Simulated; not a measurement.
# Cr2Sr2Fe2, PBE: a self-consistent calculation at fixed positions

Program: an electronic-structure code (development build), plane waves with its own PAW datasets. The cell is a known structure type with other elements put in, at an estimated volume. It was generated, and needn't be a real material.

## Input

Lengths are in Å, energies in eV and positions fractional. Keys for the starting density, mixing and convergence are left out.

```yaml
crystal:
  lattice:
    - [4.242031, 0.0, 0.0]
    - [0.0, 4.242031, 0.0]
    - [0.0, 0.0, 7.060929]
  atoms:
    - { symbol: Cr, position: [0.75, 0.25, 0.5], spin: 3, spin_axis: [1.0, 0.0, 0.0] }
    - { symbol: Cr, position: [0.25, 0.75, 0.5], spin: 3, spin_axis: [-0.5, 0.86602, 0.0] }
    - { symbol: Sr, position: [0.25, 0.25, 0.1702] }
    - { symbol: Sr, position: [0.75, 0.75, 0.8298] }
    - { symbol: Fe, position: [0.25, 0.25, 0.7145], spin: 4, spin_axis: [-0.49999, -0.86603, 0.0] }
    - { symbol: Fe, position: [0.75, 0.75, 0.2855], spin: 4, spin_axis: [1.0, 1.0e-05, 0.0] }
kpoints:
  mp_grid: { grid: [4, 4, 3], shift: [0.5, 0.5, 0.0] }
magnetization:
  noncollinear: true
  spin_orbit: false
scf:
  occupations: { method: fermi_dirac, width: 0.0341 }
hamiltonian:
  pseudopotentials: { kind: paw }
  xc: pbe
basis:
  ecutwfc: 420
```

## Result

- Free energy: -22800.5922 eV per cell, -3800.0987 eV per atom (its zero depends on the PAW datasets)
- Energy extrapolated to zero smearing: -22800.5718 eV per cell
- Valence electrons: 80
- k-points at the start of the run: 8
- Spin: spinor wavefunctions
- Total spin moment of the cell: about (0.0, 0.0, 0.0) μB

Electrons near each atom are the smooth valence density's integral over a sphere (radii in Å: Cr 1.40, Sr 1.40, Fe 1.40). The spheres may overlap, only waves up to 11 Å⁻¹ are summed, and the values aren't ionic charges. The spin moments are the program's own, under a smooth weight round each atom that overlaps its neighbours', so an atom can show some of a neighbour's spin and they needn't add up to the total.

| Atom | Electrons | Spin moment (x, y, z), μB |
|---|---|---|
| Cr 1 | 13.21 | 1.88, -1.78, 0.00 |
| Cr 2 | 13.21 | -1.88, 1.78, 0.00 |
| Sr 3 | 8.17 | -0.02, -0.02, 0.00 |
| Sr 4 | 8.17 | 0.02, 0.03, 0.00 |
| Fe 5 | 15.50 | -1.49, -1.57, 0.00 |
| Fe 6 | 15.50 | 1.50, 1.56, 0.00 |

Long-wave Fourier components of the smooth valence density, as its integral over the cell times exp(-iG·r), in electrons:

| h k l | d, Å | Re | Im |
|---|---|---|---|
| 0 0 1 | 7.061 | -24.4 | 0.00 |
| 0 1 1 | 3.636 | 14.6 | 0.00 |
| 0 1 -1 | 3.636 | -14.6 | 0.00 |
| 1 0 1 | 3.636 | 14.6 | 0.00 |
| 1 0 -1 | 3.636 | -14.6 | 0.00 |
| 0 0 2 | 3.530 | -7.80 | 0.00 |
| 1 1 0 | 3.000 | -13.4 | 0.00 |
| 1 -1 0 | 3.000 | 13.4 | 0.00 |
| 1 1 1 | 2.761 | -16.8 | 0.00 |
| 1 1 -1 | 2.761 | -16.8 | 0.00 |
| 1 -1 1 | 2.761 | 16.8 | 0.00 |
| 1 -1 -1 | 2.761 | 16.8 | 0.00 |
| 0 1 2 | 2.714 | -16.2 | 0.00 |
| 0 1 -2 | 2.714 | 16.2 | 0.00 |

This state isn't known to be the ground state.
